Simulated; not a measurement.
# O7SrAl2Si2, PBE: a self-consistent calculation at fixed positions

Program: an electronic-structure code (development build), plane waves with its own PAW datasets. The cell is a known structure type with other elements put in, then strained and with its atoms displaced. It was generated, and needn't be a real material.

## Input

Lengths are in Å, energies in eV and positions fractional. Keys for the starting density, mixing and convergence are left out.

```yaml
crystal:
  lattice:
    - [2.60849, 4.432756, 0.073673]
    - [-2.532766, 4.389036, 0.022146]
    - [0.058593, -2.850586, 8.277212]
  atoms:
    - { symbol: O, position: [0.499788, 0.510028, 0.503548] }
    - { symbol: O, position: [0.319299, 0.952158, 0.789845] }
    - { symbol: O, position: [0.508812, 0.317076, 0.791004] }
    - { symbol: O, position: [0.947821, 0.52767, 0.790833] }
    - { symbol: O, position: [0.479149, 0.056787, 0.21139] }
    - { symbol: O, position: [0.041459, 0.681762, 0.202095] }
    - { symbol: O, position: [0.683123, 0.48166, 0.208264] }
    - { symbol: Sr, position: [0.997483, 0.997956, 0.999645] }
    - { symbol: Al, position: [0.566847, 0.568723, 0.705465] }
    - { symbol: Al, position: [0.444318, 0.425015, 0.303385] }
    - { symbol: Si, position: [0.745447, 0.731617, 0.200513] }
    - { symbol: Si, position: [0.276223, 0.272913, 0.79354] }
kpoints:
  mp_grid: { grid: [4, 4, 2], shift: [0.0, 0.5, 0.5] }
magnetization:
  spin_polarized: false
scf:
  occupations: { method: fermi_dirac }
  lower_state_search: "off"
hamiltonian:
  pseudopotentials: { kind: paw }
  xc: pbe
basis:
  ecutwfc: 420
```

## Result

- Free energy: -9869.6533 eV per cell, -822.4711 eV per atom (its zero depends on the PAW datasets)
- Energy extrapolated to zero smearing: -9869.5923 eV per cell
- Valence electrons: 66
- k-points at the start of the run: 16
- Spin: not polarised

Electrons near each atom are the smooth valence density's integral over a sphere (radii in Å: O 0.95, Sr 1.40, Al 1.40, Si 1.40). The spheres may overlap, only waves up to 11 Å⁻¹ are summed, and the values aren't ionic charges.

| Atom | Electrons |
|---|---|
| O 1 | 5.87 |
| O 2 | 5.97 |
| O 3 | 6.14 |
| O 4 | 5.93 |
| O 5 | 5.96 |
| O 6 | 6.02 |
| O 7 | 6.00 |
| Sr 8 | 8.00 |
| Al 9 | 4.16 |
| Al 10 | 4.10 |
| Si 11 | 8.59 |
| Si 12 | 8.84 |

Long-wave Fourier components of the smooth valence density, as its integral over the cell times exp(-iG·r), in electrons:

| h k l | d, Å | Re | Im |
|---|---|---|---|
| 0 0 1 | 8.306 | 12.4 | 0.27 |
| 1 0 0 | 4.425 | -6.43 | 0.20 |
| 0 1 0 | 4.337 | -6.45 | 0.46 |
| 1 1 -1 | 4.326 | -6.18 | 0.88 |
| 1 1 0 | 4.185 | 2.58 | 0.58 |
| 1 0 -1 | 4.173 | 3.01 | 0.68 |
| 0 1 -1 | 4.165 | 3.55 | 0.16 |
| 0 0 2 | 4.153 | -20.1 | -0.62 |
| 1 0 1 | 3.683 | 17.7 | -0.22 |
| 0 1 1 | 3.588 | 15.8 | 0.03 |
| 1 1 -2 | 3.563 | 16.9 | -0.34 |
| 1 1 1 | 3.338 | 0.78 | 0.80 |
| 0 1 -2 | 3.312 | 0.70 | 0.14 |
| 1 0 -2 | 3.284 | 1.27 | 0.57 |

This state isn't known to be the ground state.
